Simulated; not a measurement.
# In2Dy4, r2SCAN: a self-consistent calculation at fixed positions

Program: an electronic-structure code (development build), plane waves with its own PAW datasets. The cell is disordered. It was generated, and needn't be a real material.

## Input

Lengths are in Å, energies in eV and positions fractional. Keys for the starting density, mixing and convergence are left out.

```yaml
crystal:
  lattice:
    - [5.791886, 0.320105, 0.439915]
    - [-0.137013, 5.734127, -0.990326]
    - [0.482969, 1.09053, 5.178]
  atoms:
    - { symbol: In, position: [0.563238, 0.408104, 0.392632] }
    - { symbol: In, position: [0.032167, 0.355374, 0.395573] }
    - { symbol: Dy, position: [0.884823, 0.577193, 0.942126] }
    - { symbol: Dy, position: [0.312531, 0.863568, 0.35909] }
    - { symbol: Dy, position: [0.889705, 0.0696, 0.848411] }
    - { symbol: Dy, position: [0.377446, 0.299864, 0.926255] }
kpoints:
  mp_grid: { grid: [3, 3, 4], shift: [0.5, 0.0, 0.5] }
magnetization:
  spin_polarized: false
scf:
  occupations: { method: gaussian, width: 0.1083 }
  lower_state_search: standard
hamiltonian:
  pseudopotentials: { kind: paw }
  xc: r2scan
basis:
  ecutwfc: 500
```

## Result

- Free energy: -53675.7342 eV per cell, -8945.9557 eV per atom (its zero depends on the PAW datasets)
- Energy extrapolated to zero smearing: -53675.5686 eV per cell
- Valence electrons: 106
- k-points at the start of the run: 18
- Spin: not polarised

Electrons near each atom are the smooth valence density's integral over a sphere (radii in Å: In 1.40, Dy 1.40). The spheres may overlap, only waves up to 11 Å⁻¹ are summed, and the values aren't ionic charges.

| Atom | Electrons |
|---|---|
| In 1 | 11.71 |
| In 2 | 11.74 |
| Dy 3 | 18.02 |
| Dy 4 | 17.75 |
| Dy 5 | 18.02 |
| Dy 6 | 17.98 |

Long-wave Fourier components of the smooth valence density, as its integral over the cell times exp(-iG·r), in electrons:

| h k l | d, Å | Re | Im |
|---|---|---|---|
| 0 1 0 | 5.817 | -9.81 | -17.5 |
| 1 0 0 | 5.727 | 7.85 | -3.40 |
| 0 0 1 | 5.229 | 13.0 | 0.93 |
| 1 0 1 | 4.249 | -5.73 | 26.4 |
| 1 1 0 | 4.106 | 2.20 | -4.31 |
| 1 -1 0 | 4.056 | 1.19 | -11.5 |
| 0 1 1 | 3.951 | 5.89 | -2.04 |
| 0 1 -1 | 3.829 | -13.9 | -12.1 |
| 1 0 -1 | 3.563 | 25.3 | 0.07 |
| 1 1 1 | 3.489 | -34.8 | 18.5 |
| 1 -1 1 | 3.376 | 11.3 | 9.35 |
| 1 -1 -1 | 3.058 | 21.3 | -24.3 |
| 1 1 -1 | 3.020 | 3.24 | 21.6 |
| 0 2 0 | 2.908 | 4.07 | 13.8 |

This state isn't known to be the ground state.
